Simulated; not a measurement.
# Gd4N8, a composed functional: a self-consistent calculation at fixed positions

Program: an electronic-structure code (development build), plane waves with its own PAW datasets. The cell is a known structure type with other elements put in, then strained and with its atoms displaced. It was generated, and needn't be a real material.

## Input

Lengths are in Å, energies in eV and positions fractional. Keys for the starting density, mixing and convergence are left out.

```yaml
crystal:
  lattice:
    - [5.805373, 0.073617, 0.049304]
    - [0.074119, 5.766364, -0.11193]
    - [-0.886046, -0.125783, 5.817739]
  atoms:
    - { symbol: Gd, position: [0.282019, 0.045321, 0.203778] }
    - { symbol: Gd, position: [0.725171, 0.545196, 0.277598] }
    - { symbol: Gd, position: [0.736874, 0.949069, 0.780198] }
    - { symbol: Gd, position: [0.296413, 0.464738, 0.736488] }
    - { symbol: "N", position: [0.071536, 0.341431, 0.329489] }
    - { symbol: "N", position: [0.929805, 0.812933, 0.186616] }
    - { symbol: "N", position: [0.957003, 0.666464, 0.671318] }
    - { symbol: "N", position: [0.079835, 0.192445, 0.834603] }
    - { symbol: "N", position: [0.462679, 0.735395, 0.488653] }
    - { symbol: "N", position: [0.534371, 0.24422, 0.029242] }
    - { symbol: "N", position: [0.545093, 0.240095, 0.499112] }
    - { symbol: "N", position: [0.484341, 0.770849, 0.997913] }
kpoints:
  mp_grid: { grid: [3, 3, 3], shift: [0.0, 0.0, 0.0] }
magnetization:
  spin_polarized: false
scf:
  occupations: { method: cold, width: 0.2799 }
  lower_state_search: "off"
hamiltonian:
  pseudopotentials: { kind: paw }
  xc: { exchange: { rpw86: 0.52, pbe: 0.48 }, correlation: pbe }
basis:
  ecutwfc: 420
```

## Result

- Free energy: -40521.3192 eV per cell, -3376.7766 eV per atom (its zero depends on the PAW datasets)
- Energy extrapolated to zero smearing: -40521.0175 eV per cell
- Valence electrons: 112
- k-points at the start of the run: 14
- Spin: not polarised

Electrons near each atom are the smooth valence density's integral over a sphere (radii in Å: Gd 1.40, N 1.02). The spheres may overlap, only waves up to 11 Å⁻¹ are summed, and the values aren't ionic charges.

| Atom | Electrons |
|---|---|
| Gd 1 | 15.98 |
| Gd 2 | 16.07 |
| Gd 3 | 15.91 |
| Gd 4 | 15.97 |
| N 5 | 4.48 |
| N 6 | 4.52 |
| N 7 | 4.55 |
| N 8 | 4.51 |
| N 9 | 4.52 |
| N 10 | 4.57 |
| N 11 | 4.49 |
| N 12 | 4.59 |

Long-wave Fourier components of the smooth valence density, as its integral over the cell times exp(-iG·r), in electrons:

| h k l | d, Å | Re | Im |
|---|---|---|---|
| 0 0 1 | 5.822 | 2.93 | -0.87 |
| 0 1 0 | 5.762 | -1.18 | 1.44 |
| 1 0 0 | 5.746 | -12.1 | 0.43 |
| 1 0 -1 | 4.414 | -1.89 | -2.83 |
| 0 1 -1 | 4.178 | 14.4 | -0.91 |
| 1 1 0 | 4.109 | -16.3 | 1.34 |
| 1 -1 0 | 4.029 | 16.6 | -0.52 |
| 0 1 1 | 4.017 | 12.2 | -1.36 |
| 1 0 1 | 3.828 | 0.24 | -1.39 |
| 1 1 -1 | 3.582 | 40.0 | -3.96 |
| 1 -1 -1 | 3.430 | 43.7 | -2.35 |
| 1 -1 1 | 3.207 | -36.5 | 2.02 |
| 1 1 1 | 3.170 | -39.0 | 1.92 |
| 0 0 2 | 2.911 | -32.3 | -0.16 |

This state isn't known to be the ground state.
